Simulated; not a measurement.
# Mg3LiEu, a composed functional: a self-consistent calculation at fixed positions

Program: an electronic-structure code (development build), plane waves with its own PAW datasets. The cell is a known structure type with other elements put in, at an estimated volume. It was generated, and needn't be a real material.

## Input

Lengths are in Å, energies in eV and positions fractional. Keys for the starting density, mixing and convergence are left out.

```yaml
crystal:
  lattice:
    - [4.22345239, 0.0, 0.0]
    - [0.0, 4.22345239, 0.0]
    - [0.0, 0.0, 4.22345239]
  atoms:
    - { symbol: Mg, position: [0.5, 0.0, 0.0] }
    - { symbol: Mg, position: [0.0, 0.5, 0.0] }
    - { symbol: Mg, position: [0.0, 0.0, 0.5] }
    - { symbol: Li, position: [0.0, 0.0, 0.0] }
    - { symbol: Eu, position: [0.5, 0.5, 0.5] }
kpoints:
  mp_grid: { grid: [4, 4, 4], shift: [0.0, 0.0, 0.0] }
magnetization:
  spin_polarized: false
scf:
  occupations: { method: fermi_dirac }
  lower_state_search: "off"
hamiltonian:
  pseudopotentials: { kind: paw }
  xc: { exchange: { slater: 0.25, b88: 0.75 }, correlation: vwn5 }
basis:
  ecutwfc: 420
```

## Result

- Free energy: -14775.6864 eV per cell, -2955.1373 eV per atom (its zero depends on the PAW datasets)
- Energy extrapolated to zero smearing: -14775.2926 eV per cell
- Valence electrons: 50
- k-points at the start of the run: 10
- Spin: not polarised

Electrons near each atom are the smooth valence density's integral over a sphere (radii in Å: Mg 1.40, Li 1.40, Eu 1.40). The spheres may overlap, only waves up to 11 Å⁻¹ are summed, and the values aren't ionic charges.

| Atom | Electrons |
|---|---|
| Mg 1 | 9.43 |
| Mg 2 | 9.43 |
| Mg 3 | 9.43 |
| Li 4 | 3.91 |
| Eu 5 | 15.03 |

Long-wave Fourier components of the smooth valence density, as its integral over the cell times exp(-iG·r), in electrons:

| h k l | d, Å | Re | Im |
|---|---|---|---|
| 0 0 1 | 4.223 | -1.86 | 0.00 |
| 0 1 0 | 4.223 | -1.86 | 0.00 |
| 1 0 0 | 4.223 | -1.86 | 0.00 |
| 0 1 1 | 2.986 | 4.37 | 0.00 |
| 0 1 -1 | 2.986 | 4.37 | 0.00 |
| 1 0 1 | 2.986 | 4.37 | 0.00 |
| 1 0 -1 | 2.986 | 4.37 | 0.00 |
| 1 1 0 | 2.986 | 4.37 | 0.00 |
| 1 -1 0 | 2.986 | 4.37 | 0.00 |
| 1 1 1 | 2.438 | -25.3 | 0.00 |
| 1 1 -1 | 2.438 | -25.3 | 0.00 |
| 1 -1 1 | 2.438 | -25.3 | 0.00 |
| 1 -1 -1 | 2.438 | -25.3 | 0.00 |
| 0 0 2 | 2.112 | 25.7 | 0.00 |

This state isn't known to be the ground state.
